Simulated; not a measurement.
# Be2Cl6Fe2, a composed functional: a self-consistent calculation at fixed positions

Program: an electronic-structure code (development build), plane waves with its own PAW datasets. The cell is a known structure type with other elements put in, at an estimated volume. It was generated, and needn't be a real material.

## Input

Lengths are in Å, energies in eV and positions fractional. Keys for the starting density, mixing and convergence are left out.

```yaml
crystal:
  lattice:
    - [3.30593, 5.726038, 0.0]
    - [-3.30593, 5.726038, 0.0]
    - [0.0, 0.0, 5.511403]
  atoms:
    - { symbol: Be, position: [0.3333, 0.3334, 0.75] }
    - { symbol: Be, position: [0.6666, 0.6667, 0.25] }
    - { symbol: Cl, position: [0.15754, 0.15754, 0.25] }
    - { symbol: Cl, position: [0.84246, 0.31508, 0.75] }
    - { symbol: Cl, position: [0.68492, 0.15754, 0.25] }
    - { symbol: Cl, position: [0.84246, 0.84246, 0.75] }
    - { symbol: Cl, position: [0.15754, 0.68492, 0.25] }
    - { symbol: Cl, position: [0.31508, 0.84246, 0.75] }
    - { symbol: Fe, position: [0.0, 0.0, 0.0] }
    - { symbol: Fe, position: [0.0, 0.0, 0.5] }
kpoints:
  mp_grid: { grid: [2, 2, 2], shift: [0, 0, 0] }
magnetization:
  spin_polarized: false
scf:
  occupations: { method: fermi_dirac }
hamiltonian:
  pseudopotentials: { kind: paw }
  xc:
    exchange: hjs_pbesol
    correlation: pbesol
    exx: { coeff: 0.244, omega: 0.237 }
basis:
  ecutwfc: 420
```

## Result

The hybrid ran on the mesh above. Its free energy and density were then corrected to a 3×3×3 mesh, by adding the change that a PBEsol run showed between the two meshes.

- Free energy: -15494.6468 eV per cell, -1549.4647 eV per atom (its zero depends on the PAW datasets)
- Valence electrons: 78
- k-points at the start of the run: 6
- Spin: not polarised

Electrons near each atom are the smooth valence density's integral over a sphere (radii in Å: Be 1.31, Cl 1.28, Fe 1.40). The spheres may overlap, only waves up to 11 Å⁻¹ are summed, and the values aren't ionic charges.

| Atom | Electrons |
|---|---|
| Be 1 | 0.81 |
| Be 2 | 0.81 |
| Cl 3 | 6.29 |
| Cl 4 | 6.29 |
| Cl 5 | 6.29 |
| Cl 6 | 6.29 |
| Cl 7 | 6.29 |
| Cl 8 | 6.29 |
| Fe 9 | 16.16 |
| Fe 10 | 16.16 |

Long-wave Fourier components of the smooth valence density, as its integral over the cell times exp(-iG·r), in electrons:

| h k l | d, Å | Re | Im |
|---|---|---|---|
| 0 1 0 | 5.726 | 35.7 | 0.00 |
| 1 0 0 | 5.726 | 35.7 | 0.00 |
| 1 1 0 | 5.726 | 35.7 | 0.00 |
| 0 1 1 | 3.971 | -5.98 | 0.00 |
| 0 1 -1 | 3.971 | 5.98 | 0.00 |
| 1 0 1 | 3.971 | -5.98 | 0.00 |
| 1 0 -1 | 3.971 | 5.98 | 0.00 |
| 1 1 1 | 3.971 | 5.98 | 0.00 |
| 1 1 -1 | 3.971 | -5.98 | 0.00 |
| 1 -1 0 | 3.306 | 17.0 | 0.00 |
| 1 2 0 | 3.306 | 17.0 | 0.00 |
| 2 1 0 | 3.306 | 17.0 | 0.00 |
| 0 2 0 | 2.863 | 12.5 | 0.00 |
| 2 0 0 | 2.863 | 12.5 | 0.00 |

This state isn't known to be the ground state.
